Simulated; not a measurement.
# Zn2Ni2, a composed functional: a self-consistent calculation at fixed positions

Program: an electronic-structure code (development build), plane waves with its own PAW datasets. The cell is strained, with displaced atoms. It was generated, and needn't be a real material.

## Input

Lengths are in Å, energies in eV and positions fractional. Keys for the starting density, mixing and convergence are left out.

```yaml
crystal:
  lattice:
    - [3.928541, 0.046733, 0.026254]
    - [0.046733, 3.895993, 0.024002]
    - [0.021664, 0.019806, 3.238099]
  atoms:
    - { symbol: Zn, position: [0.010932, 0.488767, 0.474039] }
    - { symbol: Zn, position: [0.49153, 0.000299, 0.464437] }
    - { symbol: Ni, position: [0.504576, 0.426545, 0.00467] }
    - { symbol: Ni, position: [0.019279, 0.969591, 0.973278] }
kpoints:
  mp_grid: { grid: [3, 3, 4], shift: [0, 0, 0] }
magnetization:
  spin_polarized: false
scf:
  occupations: { method: fermi_dirac }
hamiltonian:
  pseudopotentials: { kind: paw }
  xc: { exchange: pbe, correlation: pbe, exx: { coeff: 0.194 } }
basis:
  ecutwfc: 420
```

## Result

The hybrid ran on the mesh above. Its free energy and density were then corrected to a 5×5×6 mesh, by adding the change that a PBE run showed between the two meshes.

- Free energy: -18315.0623 eV per cell, -4578.7656 eV per atom (its zero depends on the PAW datasets)
- Valence electrons: 60
- k-points at the start of the run: 19
- Spin: not polarised

Electrons near each atom are the smooth valence density's integral over a sphere (radii in Å: Zn 1.40, Ni 1.38). The spheres may overlap, only waves up to 11 Å⁻¹ are summed, and the values aren't ionic charges.

| Atom | Electrons |
|---|---|
| Zn 1 | 11.57 |
| Zn 2 | 11.64 |
| Ni 3 | 17.85 |
| Ni 4 | 17.78 |

Long-wave Fourier components of the smooth valence density, as its integral over the cell times exp(-iG·r), in electrons:

| h k l | d, Å | Re | Im |
|---|---|---|---|
| 1 0 0 | 3.927 | -0.12 | -2.58 |
| 0 1 0 | 3.895 | 1.34 | -4.59 |
| 0 0 1 | 3.238 | 10.9 | -1.45 |
| 1 1 0 | 2.799 | 8.92 | 6.06 |
| 1 -1 0 | 2.733 | 7.95 | -9.51 |
| 1 0 1 | 2.514 | -0.25 | 2.66 |
| 0 1 1 | 2.505 | 0.33 | -0.75 |
| 1 0 -1 | 2.482 | -0.42 | -3.08 |
| 0 1 -1 | 2.475 | 1.62 | -4.53 |
| 1 1 1 | 2.137 | 34.1 | 9.88 |
| 1 1 -1 | 2.099 | 33.7 | 1.60 |
| 1 -1 1 | 2.089 | 33.2 | -4.99 |
| 1 -1 -1 | 2.088 | 32.2 | -12.9 |
| 2 0 0 | 1.964 | 32.9 | -3.28 |

This state isn't known to be the ground state.
